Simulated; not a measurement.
# Nb2S2C, HSE06: a self-consistent calculation at fixed positions

Program: an electronic-structure code (development build), plane waves with its own PAW datasets. The cell is strained, with displaced atoms. It was generated, and needn't be a real material.

## Input

Lengths are in Å, energies in eV and positions fractional. Keys for the starting density, mixing and convergence are left out.

```yaml
crystal:
  lattice:
    - [3.229751, 0.006727, 0.019618]
    - [-1.609049, 2.954197, -0.023409]
    - [0.051293, -0.04106, 8.570417]
  atoms:
    - { symbol: Nb, position: [0.290315, 0.613972, 0.130939], spin: 1.0 }
    - { symbol: Nb, position: [0.777425, 0.419286, 0.86841], spin: 1.0 }
    - { symbol: S, position: [0.332787, 0.590541, 0.642285] }
    - { symbol: S, position: [0.695159, 0.338474, 0.31833] }
    - { symbol: C, position: [0.021554, 0.050342, 0.989765] }
kpoints:
  mp_grid: { grid: [4, 4, 1], shift: [0, 0, 0] }
magnetization:
  spin_polarized: true
scf:
  occupations: { method: fermi_dirac }
hamiltonian:
  pseudopotentials: { kind: paw }
  xc: hse06
basis:
  ecutwfc: 420
```

## Result

The hybrid ran on the mesh above. Its free energy and density were then corrected to a 6×6×2 mesh, by adding the change that a PBE run showed between the two meshes.

- Free energy: -11167.8245 eV per cell, -2233.5649 eV per atom (its zero depends on the PAW datasets)
- Valence electrons: 42
- k-points at the start of the run: 10
- Spin: collinear, with every site's spin moment under 0.01 μB

Electrons near each atom are the smooth valence density's integral over a sphere (radii in Å: Nb 1.40, S 1.32, C 1.06). The spheres may overlap, only waves up to 11 Å⁻¹ are summed, and the values aren't ionic charges.

| Atom | Electrons |
|---|---|
| Nb 1 | 11.64 |
| Nb 2 | 11.57 |
| S 3 | 5.19 |
| S 4 | 5.44 |
| C 5 | 4.10 |

Long-wave Fourier components of the smooth valence density, as its integral over the cell times exp(-iG·r), in electrons:

| h k l | d, Å | Re | Im |
|---|---|---|---|
| 0 0 1 | 8.570 | 14.1 | -0.42 |
| 0 0 2 | 4.285 | -1.79 | -0.52 |
| 0 1 0 | 2.957 | -12.1 | -0.42 |
| 0 0 3 | 2.857 | -3.17 | 2.12 |
| 1 0 0 | 2.840 | -0.10 | -0.01 |
| 1 -1 0 | 2.830 | -6.13 | 1.63 |
| 0 1 -1 | 2.804 | -5.58 | 0.85 |
| 0 1 1 | 2.788 | -0.68 | -0.77 |
| 1 0 1 | 2.700 | -2.40 | 1.87 |
| 1 -1 1 | 2.699 | 2.41 | 0.77 |
| 1 0 -1 | 2.691 | 7.98 | -1.75 |
| 1 -1 -1 | 2.675 | -5.63 | -0.19 |
| 0 1 -2 | 2.445 | -4.49 | -0.20 |
| 0 1 2 | 2.423 | 10.9 | 0.42 |

This state isn't known to be the ground state.
